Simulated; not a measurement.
# La2Pd3Gd, HSE06: a self-consistent calculation at fixed positions

Program: an electronic-structure code (development build), plane waves with its own PAW datasets. The cell is a crystal's, with a point defect. It was generated, and needn't be a real material.

## Input

Lengths are in Å, energies in eV and positions fractional. Keys for the starting density, mixing and convergence are left out.

```yaml
crystal:
  lattice:
    - [-2.123492, 2.113788, 5.125597]
    - [4.310514, 0.007138, 0.02396]
    - [2.137769, 6.504558, -5.188868]
  atoms:
    - { symbol: La, position: [0.984349, 0.01727, 0.987872] }
    - { symbol: La, position: [0.485809, 0.978672, 0.501933] }
    - { symbol: Pd, position: [0.134153, 0.255194, 0.630382], spin: 1.0 }
    - { symbol: Pd, position: [0.628447, 0.222649, 0.140907], spin: -1.0 }
    - { symbol: Pd, position: [0.384356, 0.772526, 0.88006], spin: 1.0 }
    - { symbol: Gd, position: [0.848824, 0.728125, 0.372385], spin: -7.0 }
kpoints:
  mp_grid: { grid: [4, 5, 3], shift: [0, 0, 0] }
magnetization:
  spin_polarized: true
scf:
  occupations: { method: gaussian, width: 0.0458 }
hamiltonian:
  pseudopotentials: { kind: paw }
  xc: hse06
basis:
  ecutwfc: 420
```

## Result

- Free energy: -42771.0707 eV per cell, -7128.5118 eV per atom (its zero depends on the PAW datasets)
- Energy extrapolated to zero smearing: -42771.0689 eV per cell
- Valence electrons: 94
- k-points at the start of the run: 31
- Spin: collinear
- Total spin moment of the cell: about -8.1 μB

Electrons near each atom are the smooth valence density's integral over a sphere (radii in Å: La 1.40, Pd 1.40, Gd 1.40). The spheres may overlap, only waves up to 11 Å⁻¹ are summed, and the values aren't ionic charges. The spin moments are the program's own, from other spheres that don't overlap.

| Atom | Electrons | Spin moment, μB |
|---|---|---|
| La 1 | 8.00 | -0.04 |
| La 2 | 8.11 | -0.14 |
| Pd 3 | 17.16 | 0.01 |
| Pd 4 | 17.22 | 0.03 |
| Pd 5 | 17.11 | -0.01 |
| Gd 6 | 15.67 | -7.23 |

Long-wave Fourier components of the smooth valence density, as its integral over the cell times exp(-iG·r), in electrons:

| h k l | d, Å | Re | Im |
|---|---|---|---|
| 0 0 1 | 7.992 | 0.07 | -0.09 |
| 1 0 0 | 5.334 | -3.68 | 1.10 |
| 1 0 -1 | 5.153 | -46.2 | -1.63 |
| 0 0 2 | 3.996 | 8.12 | -0.38 |
| 0 1 0 | 3.992 | 13.6 | -1.31 |
| 1 -1 -1 | 3.961 | 8.39 | -0.87 |
| 1 0 1 | 3.955 | 15.2 | 2.87 |
| 0 1 1 | 3.797 | 3.41 | 1.87 |
| 1 -1 0 | 3.773 | -3.13 | 3.67 |
| 1 0 -2 | 3.740 | 1.72 | -0.16 |
| 0 1 -1 | 3.382 | 5.11 | 0.31 |
| 1 -1 -2 | 3.361 | -0.67 | 2.30 |
| 0 1 2 | 3.053 | -37.3 | 2.81 |
| 1 -1 1 | 3.042 | -37.2 | 3.99 |

This state isn't known to be the ground state.
